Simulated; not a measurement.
# Be2O2, r2SCAN: a self-consistent calculation at fixed positions

Program: an electronic-structure code (development build), plane waves with its own PAW datasets. The cell matches entry 9016112 of the Crystallography Open Database, at 1.038 times its volume per atom.

## Input

Lengths are in Å, energies in eV and positions fractional. Keys for the starting density, mixing and convergence are left out.

```yaml
crystal:
  lattice:
    - [2.74500781, 0.0, 0.0]
    - [-1.37250391, 2.37724826, 0.0]
    - [0.0, 0.0, 4.45525836]
  atoms:
    - { symbol: Be, position: [0.33333, 0.66667, 0.0] }
    - { symbol: Be, position: [0.66666, 0.33333, 0.5] }
    - { symbol: O, position: [0.33333, 0.66667, 0.3777] }
    - { symbol: O, position: [0.66666, 0.33333, 0.8777] }
kpoints:
  mp_grid: { grid: [7, 7, 4], shift: [0.0, 0.0, 0.0] }
magnetization:
  spin_polarized: false
scf:
  occupations: { method: fermi_dirac }
  lower_state_search: "off"
hamiltonian:
  pseudopotentials: { kind: paw }
  xc: r2scan
basis:
  ecutwfc: 500
```

## Result

- Free energy: -1330.4857 eV per cell, -332.6214 eV per atom (its zero depends on the PAW datasets)
- Energy extrapolated to zero smearing: -1330.4857 eV per cell
- Valence electrons: 16
- k-points at the start of the run: 24
- Spin: not polarised

Electrons near each atom are the smooth valence density's integral over a sphere (radii in Å: Be 1.31, O 0.95). The spheres may overlap, only waves up to 11 Å⁻¹ are summed, and the values aren't ionic charges.

| Atom | Electrons |
|---|---|
| Be 1 | 4.03 |
| Be 2 | 4.03 |
| O 3 | 5.93 |
| O 4 | 5.93 |

Long-wave Fourier components of the smooth valence density, as its integral over the cell times exp(-iG·r), in electrons:

| h k l | d, Å | Re | Im |
|---|---|---|---|
| 0 1 0 | 2.377 | -4.06 | 0.00 |
| 1 0 0 | 2.377 | -4.06 | 0.00 |
| 1 -1 0 | 2.377 | -4.06 | 0.00 |
| 0 0 2 | 2.228 | 0.59 | 7.13 |
| 0 1 1 | 2.097 | 3.98 | -3.89 |
| 0 1 -1 | 2.097 | -3.98 | -3.89 |
| 1 0 1 | 2.097 | -3.98 | 3.89 |
| 1 0 -1 | 2.097 | 3.98 | 3.89 |
| 1 -1 1 | 2.097 | 3.98 | -3.89 |
| 1 -1 -1 | 2.097 | -3.98 | -3.89 |
| 1 0 2 | 1.625 | -0.08 | -2.14 |
| 1 0 -2 | 1.625 | -0.08 | 2.14 |
| 0 1 2 | 1.625 | -0.08 | -2.14 |
| 0 1 -2 | 1.625 | -0.08 | 2.14 |

This state isn't known to be the ground state.
